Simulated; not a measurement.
# Cu2O4Ag2, PBE: a self-consistent calculation at fixed positions

Program: an electronic-structure code (development build), plane waves with its own PAW datasets. The cell matches entry 3000419 of the Crystallography Open Database, at 0.974 times its volume per atom.

## Input

Lengths are in Å, energies in eV and positions fractional. Keys for the starting density, mixing and convergence are left out.

```yaml
crystal:
  lattice:
    - [3.01287521, 0.0, 0.0]
    - [-1.5064376, 2.60922528, 0.0]
    - [0.0, 0.0, 12.28844626]
  atoms:
    - { symbol: Cu, position: [0.0, 0.0, 0.0] }
    - { symbol: Cu, position: [0.0, 0.0, 0.5] }
    - { symbol: O, position: [0.33333, 0.66667, 0.08333] }
    - { symbol: O, position: [0.66667, 0.33333, 0.58333] }
    - { symbol: O, position: [0.33333, 0.66667, 0.41667] }
    - { symbol: O, position: [0.66667, 0.33333, 0.91667] }
    - { symbol: Ag, position: [0.33333, 0.66667, 0.25] }
    - { symbol: Ag, position: [0.66667, 0.33333, 0.75] }
kpoints:
  mp_grid: { grid: [7, 7, 2], shift: [0.0, 0.0, 0.5] }
magnetization:
  spin_polarized: false
scf:
  occupations: { method: fermi_dirac, width: 0.0118 }
  lower_state_search: "off"
hamiltonian:
  pseudopotentials: { kind: paw }
  xc: pbe
basis:
  ecutwfc: 420
```

## Result

- Free energy: -30693.7312 eV per cell, -3836.7164 eV per atom (its zero depends on the PAW datasets)
- Energy extrapolated to zero smearing: -30693.7299 eV per cell
- Valence electrons: 100
- k-points at the start of the run: 8
- Spin: not polarised

Electrons near each atom are the smooth valence density's integral over a sphere (radii in Å: Cu 1.40, O 0.95, Ag 1.40). The spheres may overlap, only waves up to 11 Å⁻¹ are summed, and the values aren't ionic charges.

| Atom | Electrons |
|---|---|
| Cu 1 | 19.05 |
| Cu 2 | 19.05 |
| O 3 | 5.60 |
| O 4 | 5.60 |
| O 5 | 5.60 |
| O 6 | 5.60 |
| Ag 7 | 18.14 |
| Ag 8 | 18.14 |

Long-wave Fourier components of the smooth valence density, as the integral over the cell of the density times exp(-iG·r), in electrons:

| h k l | d, Å | Re | Im |
|---|---|---|---|
| 0 0 2 | 6.144 | 12.3 | 0.00 |
| 0 0 4 | 3.072 | 45.8 | 0.00 |
| 0 1 0 | 2.609 | 7.77 | 0.00 |
| 1 0 0 | 2.609 | 7.77 | 0.00 |
| 1 -1 0 | 2.609 | 7.77 | 0.00 |
| 0 1 1 | 2.552 | 25.8 | 0.00 |
| 0 1 -1 | 2.552 | -25.8 | 0.00 |
| 1 0 1 | 2.552 | -25.8 | 0.00 |
| 1 0 -1 | 2.552 | 25.8 | 0.00 |
| 1 -1 1 | 2.552 | 25.8 | 0.00 |
| 1 -1 -1 | 2.552 | -25.8 | 0.00 |
| 0 1 2 | 2.402 | 32.4 | 0.00 |
| 0 1 -2 | 2.402 | 32.4 | 0.00 |
| 1 0 2 | 2.402 | 32.4 | 0.00 |

This state isn't known to be the ground state.
